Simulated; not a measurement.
# CaAs, HSE06: a self-consistent calculation at fixed positions

Program: an electronic-structure code (development build), plane waves with its own PAW datasets. The cell is a known structure type with other elements put in, then strained and with its atoms displaced. It was generated, and needn't be a real material.

## Input

Lengths are in Å, energies in eV and positions fractional. Keys for the starting density, mixing and convergence are left out.

```yaml
crystal:
  lattice:
    - [-0.033493, 2.862723, 2.831343]
    - [2.8547, -0.025319, 2.823169]
    - [2.808621, 2.80847, 0.020759]
  atoms:
    - { symbol: Ca, position: [0.982357, 0.045387, 0.962349] }
    - { symbol: As, position: [0.493823, 0.498479, 0.430565] }
kpoints:
  mp_grid: { grid: [3, 3, 4], shift: [0, 0, 0] }
magnetization:
  spin_polarized: false
scf:
  occupations: { method: fermi_dirac }
hamiltonian:
  pseudopotentials: { kind: paw }
  xc: hse06
basis:
  ecutwfc: 420
```

## Result

The hybrid ran on the mesh above. Its free energy and density were then corrected to a 5×5×6 mesh, by adding the change that a PBE run showed between the two meshes.

- Free energy: -6675.9469 eV per cell, -3337.9735 eV per atom (its zero depends on the PAW datasets)
- Valence electrons: 25
- k-points at the start of the run: 19
- Spin: not polarised

Electrons near each atom are the smooth valence density's integral over a sphere (radii in Å: Ca 1.40, As 1.40). The spheres may overlap, only waves up to 11 Å⁻¹ are summed, and the values aren't ionic charges.

| Atom | Electrons |
|---|---|
| Ca 1 | 8.63 |
| As 2 | 14.10 |

Long-wave Fourier components of the smooth valence density, as the integral over the cell of the density times exp(-iG·r), in electrons:

| h k l | d, Å | Re | Im |
|---|---|---|---|
| 1 0 0 | 3.313 | -4.67 | 0.26 |
| 0 1 0 | 3.300 | -4.89 | -1.82 |
| 1 1 1 | 3.262 | -3.44 | -4.62 |
| 0 0 1 | 3.230 | -3.79 | -3.08 |
| 0 1 1 | 2.848 | 14.1 | 3.97 |
| 1 0 1 | 2.847 | 13.7 | 6.27 |
| 1 1 0 | 2.817 | 14.8 | -0.44 |
| 1 -1 0 | 2.042 | 10.6 | 1.63 |
| 2 1 1 | 2.013 | 9.77 | 4.21 |
| 1 2 1 | 2.007 | 9.81 | 2.61 |
| 1 0 -1 | 1.998 | 10.1 | -3.19 |
| 0 1 -1 | 1.992 | 9.52 | -4.70 |
| 1 1 2 | 1.986 | 7.71 | 6.73 |
| 2 0 1 | 1.733 | -2.74 | -1.72 |

This state isn't known to be the ground state.
